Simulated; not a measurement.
# O6Tl6F2C2, BLYP: a self-consistent calculation at fixed positions

Program: an electronic-structure code (development build), plane waves with its own PAW datasets. The cell is a slab in vacuum. It was generated, and needn't be a real material.

## Input

Lengths are in Å, energies in eV and positions fractional. Keys for the starting density, mixing and convergence are left out.

```yaml
crystal:
  lattice:
    - [6.012777, 0.0, 0.0]
    - [-0.451655, -13.109107, 0.0]
    - [0.0, 0.0, 20.33549385]
  atoms:
    - { symbol: O, position: [0.258622, 0.651927, 0.41798837] }
    - { symbol: O, position: [0.777449, 0.975665, 0.53325134] }
    - { symbol: O, position: [0.277155, 0.567747, 0.49738714] }
    - { symbol: O, position: [0.766885, 0.075598, 0.44979676] }
    - { symbol: O, position: [0.280238, 0.73075, 0.51406222] }
    - { symbol: O, position: [0.770452, 0.911032, 0.43656049] }
    - { symbol: Tl, position: [0.26875, 0.148557, 0.44685503] }
    - { symbol: Tl, position: [0.780156, 0.488309, 0.50185932] }
    - { symbol: Tl, position: [0.310427, 0.364471, 0.58201163] }
    - { symbol: Tl, position: [0.795029, 0.773043, 0.54403466] }
    - { symbol: F, position: [0.019257, 0.316568, 0.46997476] }
    - { symbol: F, position: [0.515835, 0.319546, 0.47440847] }
    - { symbol: C, position: [0.257526, 0.647758, 0.47517634] }
    - { symbol: C, position: [0.766939, 0.991552, 0.47518162] }
    - { symbol: Tl, position: [0.304038, 0.94531, 0.57598485] }
    - { symbol: Tl, position: [0.771963, 0.189546, 0.54944141] }
kpoints:
  mp_grid: { grid: [3, 2, 1], shift: [0.5, 0.0, 0.0] }
magnetization:
  spin_polarized: false
scf:
  occupations: { method: fermi_dirac }
  lower_state_search: "off"
hamiltonian:
  pseudopotentials: { kind: paw }
  xc: blyp
efield:
  axis: 3
  dipole_correction: true
  amplitude: -0.267
basis:
  ecutwfc: 420
```

## Result

- Free energy: -74367.7332 eV per cell, -4647.9833 eV per atom (its zero depends on the PAW datasets)
- Energy extrapolated to zero smearing: -74367.6216 eV per cell
- Valence electrons: 136
- k-points at the start of the run: 4
- Spin: not polarised

Electrons near each atom are the smooth valence density's integral over a sphere (radii in Å: O 0.95, Tl 1.40, F 0.96, C 1.06). The spheres may overlap, only waves up to 11 Å⁻¹ are summed, and the values aren't ionic charges.

| Atom | Electrons |
|---|---|
| O 1 | 6.03 |
| O 2 | 6.06 |
| O 3 | 6.11 |
| O 4 | 6.01 |
| O 5 | 5.77 |
| O 6 | 5.81 |
| Tl 7 | 11.07 |
| Tl 8 | 11.05 |
| Tl 9 | 11.09 |
| Tl 10 | 11.09 |
| F 11 | 6.59 |
| F 12 | 6.60 |
| C 13 | 6.93 |
| C 14 | 6.54 |
| Tl 15 | 11.07 |
| Tl 16 | 11.14 |

Long-wave Fourier components of the smooth valence density, as its integral over the cell times exp(-iG·r), in electrons:

| h k l | d, Å | Re | Im |
|---|---|---|---|
| 0 0 1 | 20.335 | -127 | 6.18 |
| 0 1 0 | 13.109 | 7.28 | -9.97 |
| 0 1 1 | 11.018 | -5.86 | 9.91 |
| 0 1 -1 | 11.018 | -6.11 | 8.38 |
| 0 0 2 | 10.168 | 104 | -9.76 |
| 0 1 2 | 8.034 | 3.35 | -8.30 |
| 0 1 -2 | 8.034 | 1.35 | -5.56 |
| 0 0 3 | 6.779 | -72.2 | 9.50 |
| 0 2 0 | 6.555 | -3.01 | 3.16 |
| 0 2 1 | 6.239 | -8.42 | -2.47 |
| 0 2 -1 | 6.239 | 14.1 | -1.81 |
| 0 1 3 | 6.021 | -1.04 | 5.70 |
| 0 1 -3 | 6.021 | 6.91 | 2.23 |
| 1 0 0 | 6.009 | -2.16 | 0.65 |

This state isn't known to be the ground state.
